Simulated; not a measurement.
# F6Be3, a composed functional: a self-consistent calculation at fixed positions

Program: an electronic-structure code (development build), plane waves with its own PAW datasets. The cell is disordered. It was generated, and needn't be a real material.

## Input

Lengths are in Å, energies in eV and positions fractional. Keys for the starting density, mixing and convergence are left out.

```yaml
crystal:
  lattice:
    - [4.132826, 1.184808, -0.638213]
    - [0.255611, 4.275821, -0.693879]
    - [0.363742, -0.210647, 5.867817]
  atoms:
    - { symbol: F, position: [0.586554, 0.845848, 0.91701] }
    - { symbol: F, position: [0.767896, 0.206194, 0.171441] }
    - { symbol: F, position: [0.227796, 0.207104, 0.169682] }
    - { symbol: F, position: [0.432437, 0.826393, 0.553013] }
    - { symbol: F, position: [0.903514, 0.954981, 0.433135] }
    - { symbol: F, position: [0.637892, 0.418413, 0.69351] }
    - { symbol: Be, position: [0.028442, 0.976596, 0.823235] }
    - { symbol: Be, position: [0.317444, 0.673261, 0.166369] }
    - { symbol: Be, position: [0.13219, 0.387103, 0.560801] }
kpoints:
  mp_grid: { grid: [5, 5, 3], shift: [0.5, 0.5, 0.5] }
magnetization:
  spin_polarized: false
scf:
  occupations: { method: fermi_dirac }
  lower_state_search: "off"
hamiltonian:
  pseudopotentials: { kind: paw }
  xc:
    exchange: { pbe: { weight: 1.0, kappa: 0.525, mu: 0.2219 } }
    correlation: pbesol
basis:
  ecutwfc: 420
```

## Result

- Free energy: -5116.0371 eV per cell, -568.4486 eV per atom (its zero depends on the PAW datasets)
- Energy extrapolated to zero smearing: -5115.9657 eV per cell
- Valence electrons: 48
- k-points at the start of the run: 38
- Spin: not polarised

Electrons near each atom are the smooth valence density's integral over a sphere (radii in Å: F 0.96, Be 1.31). The spheres may overlap, only waves up to 11 Å⁻¹ are summed, and the values aren't ionic charges.

| Atom | Electrons |
|---|---|
| F 1 | 6.56 |
| F 2 | 6.57 |
| F 3 | 6.60 |
| F 4 | 6.61 |
| F 5 | 6.58 |
| F 6 | 6.58 |
| Be 7 | 1.02 |
| Be 8 | 0.91 |
| Be 9 | 0.88 |

Long-wave Fourier components of the smooth valence density, as its integral over the cell times exp(-iG·r), in electrons:

| h k l | d, Å | Re | Im |
|---|---|---|---|
| 0 0 1 | 5.771 | -2.55 | -2.18 |
| 1 0 0 | 4.072 | -7.53 | 7.80 |
| 0 1 0 | 4.010 | 10.1 | -2.33 |
| 0 1 -1 | 3.588 | 9.14 | 0.64 |
| 1 1 0 | 3.510 | 4.44 | -7.03 |
| 1 0 -1 | 3.381 | 1.74 | 10.6 |
| 1 0 1 | 3.276 | -5.28 | -9.76 |
| 1 1 -1 | 3.265 | -14.0 | -1.15 |
| 0 1 1 | 3.060 | -11.0 | -12.5 |
| 0 0 2 | 2.886 | 0.59 | -7.37 |
| 1 1 1 | 2.788 | -3.09 | -0.18 |
| 0 1 -2 | 2.555 | 19.6 | 7.97 |
| 1 -1 0 | 2.471 | 1.66 | 5.68 |
| 1 1 -2 | 2.451 | 1.86 | 3.89 |

This state isn't known to be the ground state.
